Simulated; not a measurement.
# Si2Cu2Lu2, PBE0: a self-consistent calculation at fixed positions

Program: an electronic-structure code (development build), plane waves with its own PAW datasets. The cell matches entry 1542222 of the Crystallography Open Database, at 1.024 times its volume per atom.

## Input

Lengths are in Å, energies in eV and positions fractional. Keys for the starting density, mixing and convergence are left out.

```yaml
crystal:
  lattice:
    - [4.16255759, 0.0, 0.0]
    - [-2.08127879, 3.60487566, 0.0]
    - [0.0, 0.0, 7.09549768]
  atoms:
    - { symbol: Si, position: [0.3333, 0.6667, 0.75] }
    - { symbol: Si, position: [0.6666, 0.3333, 0.25] }
    - { symbol: Cu, position: [0.3333, 0.6667, 0.25], spin: 1.0 }
    - { symbol: Cu, position: [0.6666, 0.3333, 0.75], spin: 1.0 }
    - { symbol: Lu, position: [0.0, 0.0, 0.0] }
    - { symbol: Lu, position: [0.0, 0.0, 0.5] }
kpoints:
  mp_grid: { grid: [3, 3, 2], shift: [0, 0, 0] }
magnetization:
  spin_polarized: true
scf:
  occupations: { method: fermi_dirac }
hamiltonian:
  pseudopotentials: { kind: paw }
  xc: pbe0
basis:
  ecutwfc: 420
```

## Result

The hybrid ran on the mesh above. Its free energy and density were then corrected to a 5×5×3 mesh, by adding the change that a PBE run showed between the two meshes.

- Free energy: -43985.3345 eV per cell, -7330.8891 eV per atom (its zero depends on the PAW datasets)
- Valence electrons: 96
- k-points at the start of the run: 8
- Spin: collinear
- Total spin moment of the cell: about 0.3 μB

Electrons near each atom are the smooth valence density's integral over a sphere (radii in Å: Si 1.40, Cu 1.40, Lu 1.40). The spheres may overlap, only waves up to 11 Å⁻¹ are summed, and the values aren't ionic charges. The spin moments are the program's own, from other spheres that don't overlap.

| Atom | Electrons | Spin moment, μB |
|---|---|---|
| Si 1 | 3.50 | 0.00 |
| Si 2 | 3.50 | 0.00 |
| Cu 3 | 18.83 | 0.03 |
| Cu 4 | 18.83 | 0.03 |
| Lu 5 | 22.83 | 0.05 |
| Lu 6 | 22.83 | 0.05 |

Long-wave Fourier components of the smooth valence density, as its integral over the cell times exp(-iG·r), in electrons:

| h k l | d, Å | Re | Im |
|---|---|---|---|
| 1 -1 0 | 3.605 | 20.3 | -0.01 |
| 1 0 0 | 3.605 | 20.3 | -0.01 |
| 0 1 0 | 3.605 | 20.3 | 0.00 |
| 0 0 2 | 3.548 | 2.91 | 0.00 |
| 1 -1 1 | 3.214 | 23.7 | 0.01 |
| 1 -1 -1 | 3.214 | -23.7 | -0.01 |
| 1 0 1 | 3.214 | -23.7 | -0.01 |
| 1 0 -1 | 3.214 | 23.7 | 0.01 |
| 0 1 1 | 3.214 | 23.8 | 0.00 |
| 0 1 -1 | 3.214 | -23.8 | 0.00 |
| 1 0 2 | 2.529 | 44.6 | 0.00 |
| 1 0 -2 | 2.529 | 44.6 | 0.00 |
| 1 -1 2 | 2.529 | 44.6 | 0.00 |
| 1 -1 -2 | 2.529 | 44.6 | 0.00 |

This state isn't known to be the ground state.
